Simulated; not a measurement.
# Hf2ReO6Fe, PBE: a self-consistent calculation at fixed positions

Program: an electronic-structure code (development build), plane waves with its own PAW datasets. The cell is a known structure type with other elements put in, then strained and with its atoms displaced. It was generated, and needn't be a real material.

## Input

Lengths are in Å, energies in eV and positions fractional. Keys for the starting density, mixing and convergence are left out.

```yaml
crystal:
  lattice:
    - [-0.022005, 3.680546, 3.497741]
    - [3.468257, 0.025233, 3.450503]
    - [3.549072, 3.714123, -0.055582]
  atoms:
    - { symbol: Hf, position: [0.260616, 0.248542, 0.254021] }
    - { symbol: Hf, position: [0.745723, 0.760988, 0.7454] }
    - { symbol: Re, position: [0.003834, 0.002941, 0.001448] }
    - { symbol: O, position: [0.746549, 0.254297, 0.244357] }
    - { symbol: O, position: [0.230321, 0.773341, 0.248255] }
    - { symbol: O, position: [0.238937, 0.765338, 0.756143] }
    - { symbol: O, position: [0.773034, 0.244866, 0.753971] }
    - { symbol: O, position: [0.236861, 0.244251, 0.766987] }
    - { symbol: O, position: [0.747975, 0.774621, 0.238691] }
    - { symbol: Fe, position: [0.493707, 0.50208, 0.494538] }
kpoints:
  mp_grid: { grid: [4, 5, 4], shift: [0.0, 0.0, 0.5] }
magnetization:
  spin_polarized: false
scf:
  occupations: { method: fermi_dirac }
  lower_state_search: "off"
hamiltonian:
  pseudopotentials: { kind: paw }
  xc: pbe
basis:
  ecutwfc: 420
```

## Result

- Free energy: -50185.2554 eV per cell, -5018.5255 eV per atom (its zero depends on the PAW datasets)
- Energy extrapolated to zero smearing: -50185.1677 eV per cell
- Valence electrons: 119
- k-points at the start of the run: 40
- Spin: not polarised

Electrons near each atom are the smooth valence density's integral over a sphere (radii in Å: Hf 1.40, Re 1.40, O 0.95, Fe 1.40). The spheres may overlap, only waves up to 11 Å⁻¹ are summed, and the values aren't ionic charges.

| Atom | Electrons |
|---|---|
| Hf 1 | 23.93 |
| Hf 2 | 23.92 |
| Re 3 | 18.15 |
| O 4 | 6.06 |
| O 5 | 6.00 |
| O 6 | 6.06 |
| O 7 | 5.96 |
| O 8 | 6.13 |
| O 9 | 6.06 |
| Fe 10 | 18.07 |

Long-wave Fourier components of the smooth valence density, as its integral over the cell times exp(-iG·r), in electrons:

| h k l | d, Å | Re | Im |
|---|---|---|---|
| 0 0 1 | 4.184 | -2.22 | -0.57 |
| 1 0 0 | 4.133 | -2.56 | -0.71 |
| 1 1 1 | 4.095 | 0.38 | -1.48 |
| 0 1 0 | 4.057 | 1.21 | -0.21 |
| 1 0 1 | 3.684 | -6.55 | 2.22 |
| 0 1 1 | 3.518 | -6.55 | 0.31 |
| 1 1 0 | 3.501 | -6.43 | 1.13 |
| 1 1 2 | 2.565 | 40.2 | -0.43 |
| 0 1 -1 | 2.540 | 40.1 | -1.27 |
| 2 1 1 | 2.535 | 39.9 | -0.82 |
| 1 -1 0 | 2.524 | 39.8 | 0.43 |
| 1 0 -1 | 2.519 | 39.6 | -1.63 |
| 1 2 1 | 2.446 | 38.5 | -2.00 |
| 1 0 2 | 2.219 | -0.73 | -1.25 |

This state isn't known to be the ground state.
